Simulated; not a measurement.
# Ni2K2O4, r2SCAN with spin-orbit coupling: a self-consistent calculation at fixed positions

Program: an electronic-structure code (development build), plane waves with its own PAW datasets. The cell is a known structure type with other elements put in, then strained and with its atoms displaced. It was generated, and needn't be a real material.

## Input

Lengths are in Å, energies in eV and positions fractional. Keys for the starting density, mixing and convergence are left out.

```yaml
crystal:
  lattice:
    - [0.010555, 3.778418, 3.763325]
    - [3.96505, -0.083508, 3.857388]
    - [3.932565, 3.839996, -0.051024]
  atoms:
    - { symbol: Ni, position: [0.13635, 0.137548, 0.101995], spin: 2, spin_axis: [0.71545, 0.69861, -0.00928] }
    - { symbol: Ni, position: [0.852334, 0.895314, 0.868838], spin: -2, spin_axis: [0.71545, 0.69861, -0.00928] }
    - { symbol: K, position: [0.379243, 0.38643, 0.361878] }
    - { symbol: K, position: [0.655081, 0.607133, 0.620653] }
    - { symbol: O, position: [0.00295, 0.008324, 0.009485] }
    - { symbol: O, position: [0.494017, 0.007349, 0.023525] }
    - { symbol: O, position: [0.029027, 0.99181, 0.512698] }
    - { symbol: O, position: [0.013451, 0.485177, 0.010834] }
kpoints:
  mp_grid: { grid: [4, 4, 4], shift: [0.0, 0.0, 0.5] }
magnetization:
  noncollinear: true
  spin_orbit: true
scf:
  occupations: { method: methfessel_paxton, width: 0.0271 }
hamiltonian:
  pseudopotentials: { kind: paw_fr }
  xc: r2scan
basis:
  ecutwfc: 500
```

## Result

- Free energy: -17041.5795 eV per cell, -2130.1974 eV per atom (its zero depends on the PAW datasets)
- Energy extrapolated to zero smearing: -17041.5795 eV per cell
- Valence electrons: 78
- k-points at the start of the run: 64
- Spin: spinor wavefunctions
- Total spin moment of the cell: about (0.0, 0.0, 0.0) μB

Electrons near each atom are the smooth valence density's integral over a sphere (radii in Å: Ni 1.38, K 1.40, O 0.95). The spheres may overlap, only waves up to 11 Å⁻¹ are summed, and the values aren't ionic charges. The spin moments are the program's own, under a smooth weight round each atom that overlaps its neighbours', so an atom can show some of a neighbour's spin and they needn't add up to the total.

| Atom | Electrons | Spin moment (x, y, z), μB |
|---|---|---|
| Ni 1 | 21.03 | 0.92, 0.90, -0.01 |
| Ni 2 | 20.05 | -0.95, -0.93, 0.01 |
| K 3 | 7.81 | 0.00, 0.00, 0.00 |
| K 4 | 7.81 | 0.00, 0.00, 0.00 |
| O 5 | 5.92 | 0.14, 0.13, 0.00 |
| O 6 | 6.07 | -0.03, -0.03, 0.00 |
| O 7 | 5.83 | -0.13, -0.12, 0.00 |
| O 8 | 5.87 | 0.14, 0.13, 0.00 |

Long-wave Fourier components of the smooth valence density, as its integral over the cell times exp(-iG·r), in electrons:

| h k l | d, Å | Re | Im |
|---|---|---|---|
| 0 1 0 | 4.557 | 23.0 | -3.25 |
| 0 0 1 | 4.507 | 24.6 | 0.55 |
| 1 1 1 | 4.426 | -23.7 | 0.79 |
| 1 0 0 | 4.410 | 21.7 | -0.12 |
| 0 1 1 | 3.943 | 2.93 | -1.51 |
| 1 0 1 | 3.849 | -2.75 | 0.64 |
| 1 1 0 | 3.834 | -2.33 | -0.85 |
| 0 1 -1 | 2.769 | 34.4 | -6.12 |
| 1 2 1 | 2.764 | -34.7 | 3.03 |
| 1 -1 0 | 2.762 | 34.2 | 1.94 |
| 1 1 2 | 2.747 | -34.6 | -3.43 |
| 1 0 -1 | 2.734 | 34.2 | -3.13 |
| 2 1 1 | 2.666 | -33.4 | 0.78 |
| 0 2 1 | 2.386 | -2.81 | 1.01 |

This state isn't known to be the ground state.
